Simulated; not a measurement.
# ScCo3B2, PBE: a self-consistent calculation at fixed positions

Program: an electronic-structure code (development build), plane waves with its own PAW datasets. The cell is strained, with displaced atoms. It was generated, and needn't be a real material.

## Input

Lengths are in Å, energies in eV and positions fractional. Keys for the starting density, mixing and convergence are left out.

```yaml
crystal:
  lattice:
    - [4.921533, -0.006933, -0.026562]
    - [-2.46677, 4.454326, -0.125085]
    - [-0.016174, -0.097288, 3.003773]
  atoms:
    - { symbol: Sc, position: [0.995767, 0.00048, 0.994669] }
    - { symbol: Co, position: [0.523984, 0.009313, 0.506252] }
    - { symbol: Co, position: [0.485931, 0.506587, 0.49187] }
    - { symbol: Co, position: [0.997357, 0.468472, 0.509147] }
    - { symbol: B, position: [0.329183, 0.67203, 0.965675] }
    - { symbol: B, position: [0.688937, 0.35066, 0.985337] }
kpoints:
  mp_grid: { grid: [4, 4, 6], shift: [0.0, 0.5, 0.5] }
magnetization:
  spin_polarized: false
scf:
  occupations: { method: fermi_dirac }
  lower_state_search: "off"
hamiltonian:
  pseudopotentials: { kind: paw }
  xc: pbe
basis:
  ecutwfc: 420
```

## Result

- Free energy: -17828.6973 eV per cell, -2971.4496 eV per atom (its zero depends on the PAW datasets)
- Energy extrapolated to zero smearing: -17828.6318 eV per cell
- Valence electrons: 68
- k-points at the start of the run: 48
- Spin: not polarised

Electrons near each atom are the smooth valence density's integral over a sphere (radii in Å: Sc 1.40, Co 1.39, B 1.15). The spheres may overlap, only waves up to 11 Å⁻¹ are summed, and the values aren't ionic charges.

| Atom | Electrons |
|---|---|
| Sc 1 | 9.52 |
| Co 2 | 17.22 |
| Co 3 | 17.30 |
| Co 4 | 17.49 |
| B 5 | 3.08 |
| B 6 | 3.02 |

Long-wave Fourier components of the smooth valence density, as its integral over the cell times exp(-iG·r), in electrons:

| h k l | d, Å | Re | Im |
|---|---|---|---|
| 0 1 0 | 4.444 | -8.40 | -3.01 |
| 1 -1 0 | 4.311 | -8.48 | 6.10 |
| 1 0 0 | 4.299 | -7.96 | 1.47 |
| 0 0 1 | 2.999 | -28.8 | 1.27 |
| 0 1 -1 | 2.562 | 15.6 | 2.12 |
| 1 -2 0 | 2.542 | -4.79 | -5.46 |
| 1 1 0 | 2.535 | -3.70 | 0.34 |
| 1 0 -1 | 2.508 | 15.7 | -1.51 |
| 1 -1 1 | 2.487 | 15.2 | -6.10 |
| 2 -1 0 | 2.461 | -4.18 | -3.09 |
| 1 -1 -1 | 2.438 | 15.4 | -2.72 |
| 0 1 1 | 2.416 | 15.1 | 2.79 |
| 1 0 1 | 2.415 | 15.2 | 0.12 |
| 0 2 0 | 2.222 | 34.3 | 1.95 |

This state isn't known to be the ground state.
